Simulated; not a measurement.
# FeSnAg2S4, r2SCAN: a self-consistent calculation at fixed positions

Program: an electronic-structure code (development build), plane waves with its own PAW datasets. The cell is strained, with displaced atoms. It was generated, and needn't be a real material.

## Input

Lengths are in Å, energies in eV and positions fractional. Keys for the starting density, mixing and convergence are left out.

```yaml
crystal:
  lattice:
    - [0.100987, 5.795811, 0.083049]
    - [5.898064, 0.100987, 0.145623]
    - [2.860498, 2.869112, -5.420642]
  atoms:
    - { symbol: Fe, position: [0.995311, 0.02529, 0.994189] }
    - { symbol: Sn, position: [0.496893, 0.481307, 0.996523] }
    - { symbol: Ag, position: [0.269598, 0.748102, 0.483496] }
    - { symbol: Ag, position: [0.721966, 0.240515, 0.529326] }
    - { symbol: S, position: [0.35439, 0.43056, 0.760861] }
    - { symbol: S, position: [0.626419, 0.107408, 0.280962] }
    - { symbol: S, position: [0.888408, 0.884688, 0.72325] }
    - { symbol: S, position: [0.124748, 0.631358, 0.238007] }
kpoints:
  mp_grid: { grid: [4, 4, 3], shift: [0.5, 0.0, 0.5] }
magnetization:
  spin_polarized: false
scf:
  occupations: { method: fermi_dirac }
  lower_state_search: "off"
hamiltonian:
  pseudopotentials: { kind: paw }
  xc: r2scan
basis:
  ecutwfc: 500
```

## Result

- Free energy: -29354.1669 eV per cell, -3669.2709 eV per atom (its zero depends on the PAW datasets)
- Energy extrapolated to zero smearing: -29354.1029 eV per cell
- Valence electrons: 92
- k-points at the start of the run: 24
- Spin: not polarised

Electrons near each atom are the smooth valence density's integral over a sphere (radii in Å: Fe 1.40, Sn 1.40, Ag 1.40, S 1.32). The spheres may overlap, only waves up to 11 Å⁻¹ are summed, and the values aren't ionic charges.

| Atom | Electrons |
|---|---|
| Fe 1 | 15.07 |
| Sn 2 | 12.31 |
| Ag 3 | 18.27 |
| Ag 4 | 18.13 |
| S 5 | 5.62 |
| S 6 | 5.36 |
| S 7 | 5.31 |
| S 8 | 5.31 |

Long-wave Fourier components of the smooth valence density, as its integral over the cell times exp(-iG·r), in electrons:

| h k l | d, Å | Re | Im |
|---|---|---|---|
| 0 0 1 | 5.528 | -8.22 | 2.08 |
| 0 1 0 | 5.308 | 3.24 | -1.79 |
| 1 0 0 | 5.189 | -1.28 | -0.52 |
| 0 1 1 | 5.096 | 4.48 | -4.20 |
| 1 0 1 | 5.074 | 3.77 | -0.61 |
| 1 1 1 | 4.200 | -7.29 | 0.58 |
| 1 -1 0 | 4.062 | -7.52 | 3.74 |
| 1 1 0 | 3.437 | 49.0 | 14.2 |
| 1 -1 1 | 3.297 | 46.1 | 12.4 |
| 1 1 2 | 3.260 | 45.8 | -11.2 |
| 1 -1 -1 | 3.251 | 47.0 | -9.83 |
| 0 1 -1 | 3.196 | -2.09 | -2.48 |
| 1 0 -1 | 3.149 | 10.4 | -0.78 |
| 1 0 2 | 3.071 | 6.32 | -0.92 |

This state isn't known to be the ground state.
